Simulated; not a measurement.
# Bi4Th2, r2SCAN: a self-consistent calculation at fixed positions

Program: an electronic-structure code (development build), plane waves with its own PAW datasets. The cell is strained, with displaced atoms. It was generated, and needn't be a real material.

## Input

Lengths are in Å, energies in eV and positions fractional. Keys for the starting density, mixing and convergence are left out.

```yaml
crystal:
  lattice:
    - [4.352153, 0.027681, -0.067003]
    - [0.027681, 4.465991, -0.014304]
    - [-0.138689, -0.029607, 9.404219]
  atoms:
    - { symbol: Bi, position: [0.041545, 0.919934, 0.977628] }
    - { symbol: Bi, position: [0.510433, 0.448638, 0.99996] }
    - { symbol: Bi, position: [0.520207, 0.018027, 0.659266] }
    - { symbol: Bi, position: [0.029752, 0.468795, 0.374659] }
    - { symbol: Th, position: [0.426631, 0.988311, 0.28658] }
    - { symbol: Th, position: [0.940533, 0.442011, 0.729217] }
kpoints:
  mp_grid: { grid: [4, 4, 2], shift: [0.5, 0.0, 0.0] }
magnetization:
  spin_polarized: false
scf:
  occupations: { method: gaussian, width: 0.0255 }
  lower_state_search: "off"
hamiltonian:
  pseudopotentials: { kind: paw }
  xc: r2scan
basis:
  ecutwfc: 500
```

## Result

- Free energy: -76134.9806 eV per cell, -12689.1634 eV per atom (its zero depends on the PAW datasets)
- Energy extrapolated to zero smearing: -76134.9804 eV per cell
- Valence electrons: 84
- k-points at the start of the run: 16
- Spin: not polarised

Electrons near each atom are the smooth valence density's integral over a sphere (radii in Å: Bi 1.40, Th 1.40). The spheres may overlap, only waves up to 11 Å⁻¹ are summed, and the values aren't ionic charges.

| Atom | Electrons |
|---|---|
| Bi 1 | 13.02 |
| Bi 2 | 13.00 |
| Bi 3 | 13.21 |
| Bi 4 | 13.15 |
| Th 5 | 8.52 |
| Th 6 | 8.65 |

Long-wave Fourier components of the smooth valence density, as the integral over the cell of the density times exp(-iG·r), in electrons:

| h k l | d, Å | Re | Im |
|---|---|---|---|
| 0 0 1 | 9.401 | 6.52 | 4.02 |
| 0 0 2 | 4.700 | 3.81 | 5.48 |
| 0 1 0 | 4.466 | -0.28 | -3.58 |
| 1 0 0 | 4.350 | -0.11 | -3.25 |
| 0 1 -1 | 4.043 | -1.34 | -1.71 |
| 0 1 1 | 4.024 | 1.56 | 9.49 |
| 1 0 -1 | 3.994 | 5.40 | 2.67 |
| 1 0 1 | 3.904 | -8.27 | -4.67 |
| 0 1 -2 | 3.247 | -3.47 | 14.2 |
| 1 0 -2 | 3.242 | -2.00 | -17.6 |
| 0 1 2 | 3.228 | -5.25 | -8.30 |
| 1 0 2 | 3.146 | 6.72 | 13.7 |
| 1 1 0 | 3.136 | -6.73 | 1.16 |
| 0 0 3 | 3.134 | 34.0 | -2.01 |

This state isn't known to be the ground state.
